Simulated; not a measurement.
# Ce2N2, PBE +U: a self-consistent calculation at fixed positions

Program: an electronic-structure code (development build), plane waves with its own PAW datasets. The cell is a known structure type with other elements put in, at an estimated volume. It was generated, and needn't be a real material.

## Input

Lengths are in Å, energies in eV and positions fractional. Keys for the starting density, mixing and convergence are left out.

```yaml
crystal:
  lattice:
    - [2.53499052, 2.53499052, 0.0]
    - [-2.53499052, 2.53499052, 0.0]
    - [0.0, 0.0, 5.06998104]
  atoms:
    - { symbol: Ce, position: [0.0, 0.0, 0.0], spin: 1.0 }
    - { symbol: Ce, position: [0.5, 0.5, 0.5], spin: -1.0 }
    - { symbol: "N", position: [0.0, 0.0, 0.5] }
    - { symbol: "N", position: [0.5, 0.5, 0.0] }
kpoints:
  mp_grid: { grid: [5, 5, 4], shift: [0.0, 0.0, 0.5] }
magnetization:
  spin_polarized: true
scf:
  occupations: { method: gaussian, width: 0.038 }
hamiltonian:
  pseudopotentials: { kind: paw }
  xc: pbe
  hubbard:
    projectors: all-electron-ortho-atomic
    sites: [{ species: Ce, l: f, u_eff: 5.92 }]
basis:
  ecutwfc: 420
```

## Result

- Free energy: -13922.3809 eV per cell, -3480.5952 eV per atom (its zero depends on the PAW datasets)
- Energy extrapolated to zero smearing: -13922.3801 eV per cell
- Valence electrons: 34
- k-points at the start of the run: 12
- Spin: collinear
- Total spin moment of the cell: about 0.0 μB

Electrons near each atom are the smooth valence density's integral over a sphere (radii in Å: Ce 1.40, N 1.02). The spheres may overlap, only waves up to 11 Å⁻¹ are summed, and the values aren't ionic charges. The spin moments are the program's own, from other spheres that don't overlap.

| Atom | Electrons | Spin moment, μB |
|---|---|---|
| Ce 1 | 9.48 | 0.92 |
| Ce 2 | 9.48 | -0.92 |
| N 3 | 4.83 | 0.02 |
| N 4 | 4.83 | -0.02 |

Long-wave Fourier components of the smooth valence density, as its integral over the cell times exp(-iG·r), in electrons:

| h k l | d, Å | Re | Im |
|---|---|---|---|
| 0 1 1 | 2.927 | 2.00 | 0.00 |
| 0 1 -1 | 2.927 | 2.00 | 0.00 |
| 1 0 1 | 2.927 | 2.00 | 0.00 |
| 1 0 -1 | 2.927 | 2.00 | 0.00 |
| 0 0 2 | 2.535 | 12.6 | 0.00 |
| 1 1 0 | 2.535 | 12.6 | 0.00 |
| 1 -1 0 | 2.535 | 12.6 | 0.00 |
| 0 2 0 | 1.792 | 4.84 | 0.00 |
| 1 1 2 | 1.792 | 4.84 | 0.00 |
| 1 1 -2 | 1.792 | 4.84 | 0.00 |
| 1 -1 2 | 1.792 | 4.84 | 0.00 |
| 1 -1 -2 | 1.792 | 4.84 | 0.00 |
| 2 0 0 | 1.792 | 4.84 | 0.00 |
| 0 1 3 | 1.529 | -2.21 | 0.00 |

This state isn't known to be the ground state. An open f shell has many self-consistent states, and a run often ends in a higher one.
